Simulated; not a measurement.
# K4HgP2, a composed functional: a self-consistent calculation at fixed positions

Program: an electronic-structure code (development build), plane waves with its own PAW datasets. The cell is strained, with displaced atoms. It was generated, and needn't be a real material.

## Input

Lengths are in Å, energies in eV and positions fractional. Keys for the starting density, mixing and convergence are left out.

```yaml
crystal:
  lattice:
    - [2.72774, 4.87037, 0.033354]
    - [-2.927272, 4.98557, 0.006611]
    - [0.108917, -3.248723, 8.927138]
  atoms:
    - { symbol: K, position: [0.382643, 0.378901, 0.170253] }
    - { symbol: K, position: [0.608013, 0.597104, 0.825263] }
    - { symbol: Hg, position: [0.022637, 0.991703, 0.001946] }
    - { symbol: P, position: [0.076722, 0.085242, 0.273821] }
    - { symbol: P, position: [0.895658, 0.921539, 0.742257] }
    - { symbol: K, position: [0.226856, 0.191966, 0.636308] }
    - { symbol: K, position: [0.780429, 0.791702, 0.367212] }
kpoints:
  mp_grid: { grid: [4, 4, 2], shift: [0.5, 0.0, 0.5] }
magnetization:
  spin_polarized: false
scf:
  occupations: { method: fermi_dirac, width: 0.0215 }
  lower_state_search: "off"
hamiltonian:
  pseudopotentials: { kind: paw }
  xc: { exchange: r2scan, correlation: pbesol }
basis:
  ecutwfc: 500
```

## Result

- Free energy: -21552.0618 eV per cell, -3078.8660 eV per atom (its zero depends on the PAW datasets)
- Energy extrapolated to zero smearing: -21552.0618 eV per cell
- Valence electrons: 66
- k-points at the start of the run: 16
- Spin: not polarised

Electrons near each atom are the smooth valence density's integral over a sphere (radii in Å: K 1.40, Hg 1.40, P 1.39). The spheres may overlap, only waves up to 11 Å⁻¹ are summed, and the values aren't ionic charges.

| Atom | Electrons |
|---|---|
| K 1 | 7.84 |
| K 2 | 7.84 |
| Hg 3 | 18.76 |
| P 4 | 4.41 |
| P 5 | 4.50 |
| K 6 | 7.84 |
| K 7 | 7.84 |

Long-wave Fourier components of the smooth valence density, as its integral over the cell times exp(-iG·r), in electrons:

| h k l | d, Å | Re | Im |
|---|---|---|---|
| 0 0 1 | 8.940 | 14.7 | 0.02 |
| 0 1 0 | 4.902 | 16.7 | 0.14 |
| 1 1 -1 | 4.837 | 15.1 | -1.42 |
| 1 0 0 | 4.752 | 14.3 | -2.16 |
| 0 1 -1 | 4.683 | 9.41 | 0.52 |
| 1 1 0 | 4.636 | 9.87 | -1.33 |
| 1 0 -1 | 4.516 | 10.6 | -1.47 |
| 0 0 2 | 4.470 | -0.10 | 0.16 |
| 0 1 1 | 3.995 | 6.49 | 0.08 |
| 1 1 -2 | 3.953 | 6.95 | -2.11 |
| 1 0 1 | 3.936 | 7.34 | -3.18 |
| 0 1 -2 | 3.662 | 31.2 | 2.01 |
| 1 1 1 | 3.643 | 31.5 | -0.03 |
| 1 0 -2 | 3.562 | 31.7 | -2.54 |

This state isn't known to be the ground state.
